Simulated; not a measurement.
# Al6Ni4LaCe, r2SCAN: a self-consistent calculation at fixed positions

Program: an electronic-structure code (development build), plane waves with its own PAW datasets. The cell is a crystal's, with a point defect. It was generated, and needn't be a real material.

## Input

Lengths are in Å, energies in eV and positions fractional. Keys for the starting density, mixing and convergence are left out.

```yaml
crystal:
  lattice:
    - [4.843389, 3.882837, -0.033893]
    - [4.94208, -4.010994, -0.041177]
    - [0.03791, -0.004777, -5.17346]
  atoms:
    - { symbol: Al, position: [0.469878, 0.950093, 0.837636] }
    - { symbol: Al, position: [0.514336, 0.079103, 0.21211] }
    - { symbol: Al, position: [0.946257, 0.431933, 0.227722] }
    - { symbol: Al, position: [0.105248, 0.474958, 0.728961] }
    - { symbol: Ni, position: [0.152164, 0.202151, 0.994961] }
    - { symbol: Ni, position: [0.770792, 0.806134, 0.494688] }
    - { symbol: Ni, position: [0.771361, 0.785551, 0.996926] }
    - { symbol: Ni, position: [0.170365, 0.21245, 0.503711] }
    - { symbol: Al, position: [0.090329, 0.945527, 0.741156] }
    - { symbol: Al, position: [0.894048, 0.090356, 0.213257] }
    - { symbol: La, position: [0.673089, 0.367209, 0.77946] }
    - { symbol: Ce, position: [0.389429, 0.634909, 0.25964] }
kpoints:
  mp_grid: { grid: [3, 3, 4], shift: [0.0, 0.5, 0.5] }
magnetization:
  spin_polarized: false
scf:
  occupations: { method: fermi_dirac }
  lower_state_search: standard
hamiltonian:
  pseudopotentials: { kind: paw }
  xc: r2scan
basis:
  ecutwfc: 500
```

## Result

- Free energy: -39479.8864 eV per cell, -3289.9905 eV per atom (its zero depends on the PAW datasets)
- Energy extrapolated to zero smearing: -39479.7211 eV per cell
- Valence electrons: 113
- k-points at the start of the run: 18
- Spin: not polarised

Electrons near each atom are the smooth valence density's integral over a sphere (radii in Å: Al 1.40, Ni 1.38, La 1.40, Ce 1.40). The spheres may overlap, only waves up to 11 Å⁻¹ are summed, and the values aren't ionic charges.

| Atom | Electrons |
|---|---|
| Al 1 | 2.78 |
| Al 2 | 2.59 |
| Al 3 | 2.79 |
| Al 4 | 2.74 |
| Ni 5 | 18.51 |
| Ni 6 | 17.64 |
| Ni 7 | 17.97 |
| Ni 8 | 18.21 |
| Al 9 | 2.50 |
| Al 10 | 2.71 |
| La 11 | 8.36 |
| Ce 12 | 9.31 |

Long-wave Fourier components of the smooth valence density, as its integral over the cell times exp(-iG·r), in electrons:

| h k l | d, Å | Re | Im |
|---|---|---|---|
| 0 1 0 | 6.221 | 10.2 | -1.51 |
| 1 0 0 | 6.067 | 14.0 | 5.73 |
| 0 0 1 | 5.173 | 2.64 | -0.48 |
| 1 1 0 | 4.891 | -38.5 | -14.1 |
| 0 1 1 | 3.999 | 7.75 | 0.14 |
| 0 1 -1 | 3.957 | -8.35 | -1.04 |
| 1 0 1 | 3.952 | -5.01 | 5.36 |
| 1 -1 0 | 3.946 | 54.2 | 15.5 |
| 1 0 -1 | 3.921 | 6.12 | -0.40 |
| 1 1 1 | 3.581 | 2.56 | -5.29 |
| 1 1 -1 | 3.528 | 0.10 | -2.66 |
| 1 -1 -1 | 3.140 | -9.72 | -1.54 |
| 1 -1 1 | 3.135 | 8.23 | -2.70 |
| 0 2 0 | 3.110 | -45.6 | 0.73 |

This state isn't known to be the ground state.
